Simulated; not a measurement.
# Gd2Mn2Si2, PBE: a self-consistent calculation at fixed positions

Program: an electronic-structure code (development build), plane waves with its own PAW datasets. The cell is strained, with displaced atoms. It was generated, and needn't be a real material.

## Input

Lengths are in Å, energies in eV and positions fractional. Keys for the starting density, mixing and convergence are left out.

```yaml
crystal:
  lattice:
    - [3.965983, 0.036153, -0.115009]
    - [0.036153, 3.86455, -0.012561]
    - [-0.205046, -0.022395, 6.885072]
  atoms:
    - { symbol: Gd, position: [0.262339, 0.264158, 0.634809] }
    - { symbol: Gd, position: [0.719223, 0.741567, 0.338799] }
    - { symbol: Mn, position: [0.736469, 0.273617, 0.011793] }
    - { symbol: Mn, position: [0.237192, 0.739553, 0.010108] }
    - { symbol: Si, position: [0.248822, 0.283568, 0.219592] }
    - { symbol: Si, position: [0.749093, 0.73174, 0.776508] }
kpoints:
  mp_grid: { grid: [5, 5, 3], shift: [0.5, 0.0, 0.0] }
magnetization:
  spin_polarized: true
scf:
  occupations: { method: fermi_dirac }
hamiltonian:
  pseudopotentials: { kind: paw }
  xc: pbe
basis:
  ecutwfc: 420
```

## Result

- Free energy: -27736.2226 eV per cell, -4622.7038 eV per atom (its zero depends on the PAW datasets)
- Energy extrapolated to zero smearing: -27736.1444 eV per cell
- Valence electrons: 74
- k-points at the start of the run: 38
- Spin: collinear
- Total spin moment of the cell: about -10.7 μB

Electrons near each atom are the smooth valence density's integral over a sphere (radii in Å: Gd 1.40, Mn 1.40, Si 1.40). The spheres may overlap, only waves up to 11 Å⁻¹ are summed, and the values aren't ionic charges. The spin moments are the program's own, from other spheres that don't overlap.

| Atom | Electrons | Spin moment, μB |
|---|---|---|
| Gd 1 | 15.87 | -7.07 |
| Gd 2 | 15.97 | -7.02 |
| Mn 3 | 14.69 | 2.11 |
| Mn 4 | 14.71 | 2.02 |
| Si 5 | 3.84 | -0.04 |
| Si 6 | 3.58 | -0.05 |

Long-wave Fourier components of the smooth valence density, as its integral over the cell times exp(-iG·r), in electrons:

| h k l | d, Å | Re | Im |
|---|---|---|---|
| 0 0 1 | 6.876 | 9.93 | -3.48 |
| 1 0 0 | 3.960 | -3.54 | -0.20 |
| 0 1 0 | 3.864 | -5.03 | 0.18 |
| 1 0 -1 | 3.522 | -13.8 | 0.35 |
| 0 0 2 | 3.438 | 12.7 | -4.27 |
| 0 1 -1 | 3.377 | -16.8 | 1.49 |
| 0 1 1 | 3.360 | 13.8 | 1.64 |
| 1 0 1 | 3.348 | 17.0 | 2.75 |
| 1 1 0 | 2.791 | -1.09 | 0.15 |
| 1 -1 0 | 2.741 | 1.38 | -0.87 |
| 1 0 -2 | 2.675 | 18.6 | -2.05 |
| 1 1 -1 | 2.628 | 32.1 | 1.50 |
| 1 -1 -1 | 2.579 | -29.9 | -3.47 |
| 0 1 -2 | 2.576 | 16.0 | -3.42 |

This state isn't known to be the ground state.
